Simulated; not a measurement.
# Sr2CrO3, r2SCAN +U: a self-consistent calculation at fixed positions

Program: an electronic-structure code (development build), plane waves with its own PAW datasets. The cell is a known structure type with other elements put in, at an estimated volume. It was generated, and needn't be a real material.

## Input

Lengths are in Å, energies in eV and positions fractional. Keys for the starting density, mixing and convergence are left out.

```yaml
crystal:
  lattice:
    - [0.0, 3.574684, 0.0]
    - [4.004372, 0.0, 0.0]
    - [2.002186, 1.787342, -6.475584]
  atoms:
    - { symbol: Sr, position: [0.355, 0.355, 0.29], spin: 0.0 }
    - { symbol: Sr, position: [0.645, 0.645, 0.71], spin: 0.0 }
    - { symbol: Cr, position: [0.0, 0.0, 0.0], spin: 3.0 }
    - { symbol: O, position: [0.0, 0.5, 0.0], spin: 0.0 }
    - { symbol: O, position: [0.16, 0.16, 0.68], spin: 0.0 }
    - { symbol: O, position: [0.84, 0.84, 0.32], spin: 0.0 }
kpoints:
  mp_grid: { grid: [5, 5, 3], shift: [0.5, 0.5, 0.0] }
magnetization:
  spin_polarized: true
scf:
  occupations: { method: gaussian, width: 0.0303 }
hamiltonian:
  pseudopotentials: { kind: paw }
  xc: r2scan
  hubbard:
    projectors: all-electron-ortho-atomic
    sites:
      - { species: Cr, l: d, u_eff: 4.09 }
      - { species: O, l: p, u_eff: 0.0 }
    v: [{ species: [Cr, O], l: [d, p], v: 0.65, r_cut: 2.403 }]
basis:
  ecutwfc: 500
```

## Result

- Free energy: -12205.4148 eV per cell, -2034.2358 eV per atom (its zero depends on the PAW datasets)
- Energy extrapolated to zero smearing: -12205.4148 eV per cell
- Valence electrons: 52
- k-points at the start of the run: 38
- Spin: collinear
- Total spin moment of the cell: about 4.0 μB

Electrons near each atom are the smooth valence density's integral over a sphere (radii in Å: Sr 1.40, Cr 1.40, O 0.95). The spheres may overlap, only waves up to 11 Å⁻¹ are summed, and the values aren't ionic charges. The spin moments are the program's own, from other spheres that don't overlap.

| Atom | Electrons | Spin moment, μB |
|---|---|---|
| Sr 1 | 8.10 | 0.01 |
| Sr 2 | 8.10 | 0.01 |
| Cr 3 | 13.52 | 2.97 |
| O 4 | 5.77 | 0.01 |
| O 5 | 5.66 | -0.01 |
| O 6 | 5.66 | -0.01 |

Long-wave Fourier components of the smooth valence density, as its integral over the cell times exp(-iG·r), in electrons:

| h k l | d, Å | Re | Im |
|---|---|---|---|
| 0 0 1 | 6.476 | 9.29 | 0.00 |
| 0 1 0 | 3.826 | 3.70 | 0.00 |
| 0 1 1 | 3.826 | 3.70 | 0.00 |
| 1 0 0 | 3.446 | 13.8 | 0.00 |
| 1 0 1 | 3.446 | 13.8 | 0.00 |
| 0 0 2 | 3.238 | -0.60 | 0.00 |
| 0 1 2 | 2.936 | 3.99 | 0.00 |
| 0 1 -1 | 2.936 | 3.99 | 0.00 |
| 1 0 2 | 2.753 | 12.3 | 0.00 |
| 1 0 -1 | 2.753 | 12.3 | 0.00 |
| 1 1 1 | 2.667 | 20.9 | 0.00 |
| 1 -1 0 | 2.667 | 20.9 | 0.00 |
| 1 1 0 | 2.466 | -0.87 | 0.00 |
| 1 -1 -1 | 2.466 | -0.87 | 0.00 |

This state isn't known to be the ground state.
